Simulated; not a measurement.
# F12CrHgPtCo, a composed functional: a self-consistent calculation at fixed positions

Program: an electronic-structure code (development build), plane waves with its own PAW datasets. The cell is a stack of two films. It was generated, and needn't be a real material.

## Input

Lengths are in Å, energies in eV and positions fractional. Keys for the starting density, mixing and convergence are left out.

```yaml
crystal:
  lattice:
    - [5.444544, 0.049821, 0.202284]
    - [-2.549559, -4.439954, -0.143716]
    - [0.358361, 0.106501, 9.745001]
  atoms:
    - { symbol: F, position: [0.931224, 0.412973, 0.058741], spin: 0.0 }
    - { symbol: F, position: [0.189493, 0.057784, 0.088324], spin: 0.0 }
    - { symbol: F, position: [0.558999, 0.776368, 0.073206], spin: 0.0 }
    - { symbol: F, position: [0.849663, 0.799945, 0.274613], spin: 0.0 }
    - { symbol: F, position: [0.569426, 0.025826, 0.263595], spin: 0.0 }
    - { symbol: F, position: [0.218281, 0.416206, 0.287278], spin: 0.0 }
    - { symbol: Cr, position: [0.925308, 0.110655, 0.178487], spin: 3.0 }
    - { symbol: Hg, position: [0.575805, 0.429384, 0.437021], spin: 0.0 }
    - { symbol: Pt, position: [0.414918, 0.944752, 0.747913], spin: 0.0 }
    - { symbol: Co, position: [0.75026, 0.546771, 0.969541], spin: 3.0 }
    - { symbol: F, position: [0.077966, 0.623473, 0.846932], spin: 0.0 }
    - { symbol: F, position: [0.201097, 0.114857, 0.697694], spin: 0.0 }
    - { symbol: F, position: [0.268343, 0.665308, 0.577319], spin: 0.0 }
    - { symbol: F, position: [0.710235, 0.234584, 0.610389], spin: 0.0 }
    - { symbol: F, position: [0.600415, 0.712034, 0.78116], spin: 0.0 }
    - { symbol: F, position: [0.558283, 0.205864, 0.876011], spin: 0.0 }
kpoints:
  mp_grid: { grid: [4, 4, 2], shift: [0.5, 0.5, 0.5] }
magnetization:
  spin_polarized: true
scf:
  occupations: { method: fermi_dirac }
hamiltonian:
  pseudopotentials: { kind: paw }
  xc:
    exchange: { pbe: { weight: 1.0, kappa: 0.924, mu: 0.114 } }
    correlation: pbe
basis:
  ecutwfc: 420
```

## Result

- Free energy: -43983.3659 eV per cell, -2748.9604 eV per atom (its zero depends on the PAW datasets)
- Energy extrapolated to zero smearing: -43983.2674 eV per cell
- Valence electrons: 153
- k-points at the start of the run: 16
- Spin: collinear
- Total spin moment of the cell: about 1.0 μB

Electrons near each atom are the smooth valence density's integral over a sphere (radii in Å: F 0.96, Cr 1.40, Hg 1.40, Pt 1.40, Co 1.39). The spheres may overlap, only waves up to 11 Å⁻¹ are summed, and the values aren't ionic charges. The spin moments are the program's own, from other spheres that don't overlap.

| Atom | Electrons | Spin moment, μB |
|---|---|---|
| F 1 | 6.75 | 0.12 |
| F 2 | 6.69 | -0.02 |
| F 3 | 6.62 | 0.11 |
| F 4 | 6.72 | -0.02 |
| F 5 | 6.63 | 0.02 |
| F 6 | 6.62 | 0.00 |
| Cr 7 | 14.75 | -1.73 |
| Hg 8 | 18.14 | -0.02 |
| Pt 9 | 18.04 | 0.07 |
| Co 10 | 17.11 | 2.45 |
| F 11 | 6.70 | 0.06 |
| F 12 | 6.68 | 0.01 |
| F 13 | 6.60 | 0.02 |
| F 14 | 6.61 | 0.00 |
| F 15 | 6.67 | 0.03 |
| F 16 | 7.02 | 0.09 |

Long-wave Fourier components of the smooth valence density, as its integral over the cell times exp(-iG·r), in electrons:

| h k l | d, Å | Re | Im |
|---|---|---|---|
| 0 0 1 | 9.723 | 15.7 | 2.62 |
| 0 0 2 | 4.862 | -11.5 | -2.35 |
| 1 0 0 | 4.692 | -20.6 | 17.1 |
| 1 -1 0 | 4.563 | -5.06 | -13.6 |
| 0 1 0 | 4.416 | -4.26 | -2.89 |
| 1 0 1 | 4.316 | 31.8 | -5.94 |
| 1 -1 1 | 4.253 | 16.1 | -28.0 |
| 1 0 -1 | 4.140 | 4.14 | 31.4 |
| 0 1 -1 | 4.053 | 15.1 | 5.51 |
| 1 -1 -1 | 4.019 | -19.9 | 23.5 |
| 0 1 1 | 3.989 | -8.20 | 10.7 |
| 1 0 2 | 3.469 | -11.3 | 1.28 |
| 1 -1 2 | 3.457 | 28.7 | -19.3 |
| 0 1 -2 | 3.304 | -35.2 | 22.0 |

This state isn't known to be the ground state.
